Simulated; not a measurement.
# Lu2Ni4, HSE06: a self-consistent calculation at fixed positions

Program: an electronic-structure code (development build), plane waves with its own PAW datasets. The cell is strained, with displaced atoms. It was generated, and needn't be a real material.

## Input

Lengths are in Å, energies in eV and positions fractional. Keys for the starting density, mixing and convergence are left out.

```yaml
crystal:
  lattice:
    - [0.085013, 3.744172, 3.77632]
    - [3.528386, 0.206222, 3.655111]
    - [3.574711, 3.669289, 0.159896]
  atoms:
    - { symbol: Lu, position: [0.022269, 0.985597, 0.939737], spin: 0.0 }
    - { symbol: Lu, position: [0.300028, 0.243263, 0.20496], spin: 0.0 }
    - { symbol: Ni, position: [0.645889, 0.612118, 0.57642], spin: 2.0 }
    - { symbol: Ni, position: [0.11206, 0.543192, 0.704514], spin: -2.0 }
    - { symbol: Ni, position: [0.643084, 0.649452, 0.105557], spin: 2.0 }
    - { symbol: Ni, position: [0.626332, 0.11536, 0.631791], spin: -2.0 }
kpoints:
  mp_grid: { grid: [3, 3, 3], shift: [0, 0, 0] }
magnetization:
  spin_polarized: true
scf:
  occupations: { method: cold, width: 0.0101 }
hamiltonian:
  pseudopotentials: { kind: paw }
  xc: hse06
basis:
  ecutwfc: 420
```

## Result

The hybrid ran on the mesh above. Its free energy and density were then corrected to a 4×5×5 mesh, by adding the change that a PBE run showed between the two meshes.

- Free energy: -52816.0841 eV per cell, -8802.6807 eV per atom (its zero depends on the PAW datasets)
- Valence electrons: 122
- k-points at the start of the run: 14
- Spin: collinear
- Total spin moment of the cell: about 0.0 μB

Electrons near each atom are the smooth valence density's integral over a sphere (radii in Å: Lu 1.40, Ni 1.38). The spheres may overlap, only waves up to 11 Å⁻¹ are summed, and the values aren't ionic charges. The spin moments are the program's own, from other spheres that don't overlap.

| Atom | Electrons | Spin moment, μB |
|---|---|---|
| Lu 1 | 22.98 | 0.01 |
| Lu 2 | 23.03 | 0.00 |
| Ni 3 | 17.80 | -0.01 |
| Ni 4 | 17.90 | -0.01 |
| Ni 5 | 17.90 | 0.08 |
| Ni 6 | 17.84 | -0.04 |

Long-wave Fourier components of the smooth valence density, as its integral over the cell times exp(-iG·r), in electrons:

| h k l | d, Å | Re | Im |
|---|---|---|---|
| 1 1 1 | 4.306 | -6.59 | 7.82 |
| 1 0 0 | 4.170 | -4.51 | 3.59 |
| 0 0 1 | 4.064 | 7.75 | 12.1 |
| 0 1 0 | 3.992 | -3.54 | -1.70 |
| 1 1 0 | 3.627 | -13.2 | 2.13 |
| 1 0 1 | 3.594 | 7.20 | 4.01 |
| 0 1 1 | 3.507 | 4.93 | 3.52 |
| 2 1 1 | 2.658 | 30.6 | -8.87 |
| 1 1 2 | 2.557 | 27.4 | 2.83 |
| 1 2 1 | 2.532 | 27.3 | 5.57 |
| 1 0 -1 | 2.510 | 27.1 | -24.9 |
| 1 -1 0 | 2.466 | 29.6 | -4.77 |
| 0 1 -1 | 2.460 | 23.4 | 1.89 |
| 2 2 1 | 2.240 | 35.2 | -14.0 |

This state isn't known to be the ground state.
